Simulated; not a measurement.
# Te2Ag4Br4O6, PBE: a self-consistent calculation at fixed positions

Program: an electronic-structure code (development build), plane waves with its own PAW datasets. The cell is a known structure type with other elements put in, then strained and with its atoms displaced. It was generated, and needn't be a real material.

## Input

Lengths are in Å, energies in eV and positions fractional. Keys for the starting density, mixing and convergence are left out.

```yaml
crystal:
  lattice:
    - [6.415029, -0.225119, -0.018547]
    - [0.607681, 6.266344, 0.07362]
    - [2.802535, 2.534848, 6.688214]
  atoms:
    - { symbol: Te, position: [0.225208, 0.234618, 0.75638] }
    - { symbol: Te, position: [0.777142, 0.761608, 0.23273] }
    - { symbol: Ag, position: [0.717768, 0.555987, 0.737262] }
    - { symbol: Ag, position: [0.278981, 0.443786, 0.265822] }
    - { symbol: Ag, position: [0.274058, 0.822803, 0.539233] }
    - { symbol: Ag, position: [0.720737, 0.178073, 0.463887] }
    - { symbol: Br, position: [0.150832, 0.07705, 0.246229] }
    - { symbol: Br, position: [0.854125, 0.919265, 0.752375] }
    - { symbol: Br, position: [0.696776, 0.300837, 0.088266] }
    - { symbol: Br, position: [0.302347, 0.701018, 0.917532] }
    - { symbol: O, position: [0.509537, 0.339278, 0.702312] }
    - { symbol: O, position: [0.495744, 0.665362, 0.296898] }
    - { symbol: O, position: [0.329473, 0.162661, 0.533406] }
    - { symbol: O, position: [0.666406, 0.836349, 0.464815] }
    - { symbol: O, position: [0.095826, 0.504025, 0.643001] }
    - { symbol: O, position: [0.902022, 0.493952, 0.354875] }
kpoints:
  mp_grid: { grid: [3, 3, 3], shift: [0.0, 0.5, 0.5] }
magnetization:
  spin_polarized: false
scf:
  occupations: { method: cold, width: 0.1485 }
  lower_state_search: "off"
hamiltonian:
  pseudopotentials: { kind: paw }
  xc: pbe
basis:
  ecutwfc: 420
```

## Result

- Free energy: -58848.4727 eV per cell, -3678.0295 eV per atom (its zero depends on the PAW datasets)
- Energy extrapolated to zero smearing: -58848.4662 eV per cell
- Valence electrons: 172
- k-points at the start of the run: 14
- Spin: not polarised

Electrons near each atom are the smooth valence density's integral over a sphere (radii in Å: Te 1.40, Ag 1.40, Br 1.40, O 0.95). The spheres may overlap, only waves up to 11 Å⁻¹ are summed, and the values aren't ionic charges.

| Atom | Electrons |
|---|---|
| Te 1 | 14.99 |
| Te 2 | 14.97 |
| Ag 3 | 18.08 |
| Ag 4 | 18.08 |
| Ag 5 | 18.10 |
| Ag 6 | 18.10 |
| Br 7 | 6.14 |
| Br 8 | 6.15 |
| Br 9 | 6.11 |
| Br 10 | 6.11 |
| O 11 | 5.74 |
| O 12 | 5.78 |
| O 13 | 5.77 |
| O 14 | 5.69 |
| O 15 | 5.70 |
| O 16 | 5.71 |

Long-wave Fourier components of the smooth valence density, as its integral over the cell times exp(-iG·r), in electrons:

| h k l | d, Å | Re | Im |
|---|---|---|---|
| 0 0 1 | 6.664 | -45.7 | 0.12 |
| 1 0 0 | 5.992 | -12.2 | -0.13 |
| 0 1 0 | 5.821 | -19.3 | 0.13 |
| 0 1 1 | 5.538 | -2.87 | 1.57 |
| 1 0 1 | 5.535 | 10.4 | 0.90 |
| 1 1 1 | 4.597 | 14.2 | 0.47 |
| 1 -1 0 | 4.353 | 12.4 | -1.11 |
| 1 1 0 | 4.018 | -5.46 | -0.30 |
| 1 0 -1 | 3.833 | 2.68 | 1.09 |
| 0 1 -1 | 3.741 | -16.6 | 0.73 |
| 1 -1 -1 | 3.687 | -4.12 | -0.18 |
| 1 -1 1 | 3.604 | 45.1 | 0.35 |
| 1 1 2 | 3.587 | 34.2 | 1.25 |
| 0 1 2 | 3.520 | 40.6 | -0.66 |

This state isn't known to be the ground state.
